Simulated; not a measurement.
# Cu6S8C2, a composed functional: a self-consistent calculation at fixed positions

Program: an electronic-structure code (development build), plane waves with its own PAW datasets. The cell is a known structure type with other elements put in, then strained and with its atoms displaced. It was generated, and needn't be a real material.

## Input

Lengths are in Å, energies in eV and positions fractional. Keys for the starting density, mixing and convergence are left out.

```yaml
crystal:
  lattice:
    - [7.026852, -0.027858, 0.015553]
    - [-0.024993, 6.215883, -0.044096]
    - [0.01323, -0.04181, 5.993141]
  atoms:
    - { symbol: Cu, position: [0.503974, 0.650513, 0.383289] }
    - { symbol: Cu, position: [0.990625, 0.368952, 0.886148] }
    - { symbol: Cu, position: [0.770227, 0.205221, 0.42688] }
    - { symbol: Cu, position: [0.729345, 0.794183, 0.93065] }
    - { symbol: Cu, position: [0.22352, 0.189638, 0.422353] }
    - { symbol: Cu, position: [0.277832, 0.79243, 0.939427] }
    - { symbol: S, position: [0.784882, 0.845639, 0.305509] }
    - { symbol: S, position: [0.718845, 0.16835, 0.811407] }
    - { symbol: S, position: [0.214201, 0.835518, 0.307835] }
    - { symbol: S, position: [0.269771, 0.15799, 0.812617] }
    - { symbol: S, position: [0.995422, 0.686495, 0.714573] }
    - { symbol: S, position: [0.499363, 0.312581, 0.216432] }
    - { symbol: S, position: [0.996364, 0.422118, 0.273195] }
    - { symbol: S, position: [0.501152, 0.575643, 0.780341] }
    - { symbol: C, position: [0.993669, 0.701924, 0.416684] }
    - { symbol: C, position: [0.494215, 0.305116, 0.900452] }
kpoints:
  mp_grid: { grid: [3, 3, 3], shift: [0.0, 0.5, 0.0] }
magnetization:
  spin_polarized: false
scf:
  occupations: { method: fermi_dirac }
  lower_state_search: "off"
hamiltonian:
  pseudopotentials: { kind: paw }
  xc: { exchange: r2scan, correlation: pbe }
basis:
  ecutwfc: 500
```

## Result

- Free energy: -47534.3830 eV per cell, -2970.8989 eV per atom (its zero depends on the PAW datasets)
- Energy extrapolated to zero smearing: -47534.2333 eV per cell
- Valence electrons: 170
- k-points at the start of the run: 14
- Spin: not polarised

Electrons near each atom are the smooth valence density's integral over a sphere (radii in Å: Cu 1.40, S 1.32, C 1.06). The spheres may overlap, only waves up to 11 Å⁻¹ are summed, and the values aren't ionic charges.

| Atom | Electrons |
|---|---|
| Cu 1 | 18.52 |
| Cu 2 | 18.67 |
| Cu 3 | 18.62 |
| Cu 4 | 18.62 |
| Cu 5 | 18.56 |
| Cu 6 | 18.62 |
| S 7 | 5.59 |
| S 8 | 5.56 |
| S 9 | 5.59 |
| S 10 | 5.51 |
| S 11 | 5.68 |
| S 12 | 5.52 |
| S 13 | 5.54 |
| S 14 | 5.64 |
| C 15 | 4.03 |
| C 16 | 3.97 |

Long-wave Fourier components of the smooth valence density, as its integral over the cell times exp(-iG·r), in electrons:

| h k l | d, Å | Re | Im |
|---|---|---|---|
| 1 0 0 | 7.027 | 0.40 | 1.97 |
| 0 1 0 | 6.215 | -5.70 | 1.86 |
| 0 0 1 | 5.993 | 1.46 | -2.21 |
| 1 -1 0 | 4.674 | -1.74 | 20.7 |
| 1 1 0 | 4.637 | -0.01 | -25.5 |
| 1 0 1 | 4.569 | 5.19 | 11.3 |
| 1 0 -1 | 4.550 | 8.23 | -12.0 |
| 0 1 -1 | 4.345 | 2.46 | 29.9 |
| 0 1 1 | 4.284 | -8.02 | 24.7 |
| 1 -1 1 | 3.710 | -14.6 | -10.4 |
| 1 1 -1 | 3.681 | -13.1 | 12.5 |
| 1 -1 -1 | 3.662 | -15.8 | 12.1 |
| 1 1 1 | 3.654 | -16.2 | -10.6 |
| 2 0 0 | 3.513 | -22.6 | 1.45 |

This state isn't known to be the ground state.
